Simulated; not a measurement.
# CuCrS2, a composed functional: a self-consistent calculation at fixed positions

Program: an electronic-structure code (development build), plane waves with its own PAW datasets. The cell is strained, with displaced atoms. It was generated, and needn't be a real material.

## Input

Lengths are in Å, energies in eV and positions fractional. Keys for the starting density, mixing and convergence are left out.

```yaml
crystal:
  lattice:
    - [1.754397, 3.032643, 0.001621]
    - [-1.743365, 3.026274, -0.00399]
    - [0.00635, -2.022083, 6.266883]
  atoms:
    - { symbol: Cu, position: [0.173443, 0.095586, 0.435095], spin: 1.0 }
    - { symbol: Cr, position: [0.962488, 0.015578, 0.00458], spin: -3.0 }
    - { symbol: S, position: [0.305137, 0.371383, 0.820715] }
    - { symbol: S, position: [0.737961, 0.788302, 0.176261] }
kpoints:
  mp_grid: { grid: [6, 6, 3], shift: [0, 0, 0] }
magnetization:
  spin_polarized: true
scf:
  occupations: { method: fermi_dirac }
hamiltonian:
  pseudopotentials: { kind: paw }
  xc: { exchange: pbesol, correlation: pbesol, exx: { coeff: 0.173 } }
basis:
  ecutwfc: 420
```

## Result

- Free energy: -11728.0137 eV per cell, -2932.0034 eV per atom (its zero depends on the PAW datasets)
- Energy extrapolated to zero smearing: -11728.0135 eV per cell
- Valence electrons: 45
- k-points at the start of the run: 56
- Spin: collinear
- Total spin moment of the cell: about -3.0 μB

Electrons near each atom are the smooth valence density's integral over a sphere (radii in Å: Cu 1.40, Cr 1.40, S 1.32). The spheres may overlap, only waves up to 11 Å⁻¹ are summed, and the values aren't ionic charges. The spin moments are the program's own, from other spheres that don't overlap.

| Atom | Electrons | Spin moment, μB |
|---|---|---|
| Cu 1 | 18.29 | -0.03 |
| Cr 2 | 14.17 | -2.33 |
| S 3 | 5.61 | 0.01 |
| S 4 | 5.72 | 0.01 |

Long-wave Fourier components of the smooth valence density, as the integral over the cell of the density times exp(-iG·r), in electrons:

| h k l | d, Å | Re | Im |
|---|---|---|---|
| 0 0 1 | 6.266 | 0.64 | -7.29 |
| 0 0 2 | 3.133 | 16.3 | 10.2 |
| 1 0 0 | 2.996 | 14.8 | -10.6 |
| 1 1 -1 | 2.991 | 16.6 | 14.1 |
| 0 1 0 | 2.985 | 20.1 | -8.50 |
| 1 0 -1 | 2.885 | 3.04 | 17.4 |
| 1 1 0 | 2.883 | 3.85 | -10.3 |
| 0 1 -1 | 2.882 | -2.73 | 13.9 |
| 1 0 1 | 2.552 | 0.60 | 9.81 |
| 1 1 -2 | 2.547 | -0.02 | -8.36 |
| 0 1 1 | 2.540 | -2.51 | 0.18 |
| 0 1 -2 | 2.360 | 8.17 | -12.1 |
| 1 0 -2 | 2.358 | 1.25 | -9.53 |
| 1 1 1 | 2.358 | 2.10 | 14.7 |

This state isn't known to be the ground state. A hybrid can settle in a wrong state on a partly filled d or f shell, so these values are doubtful.
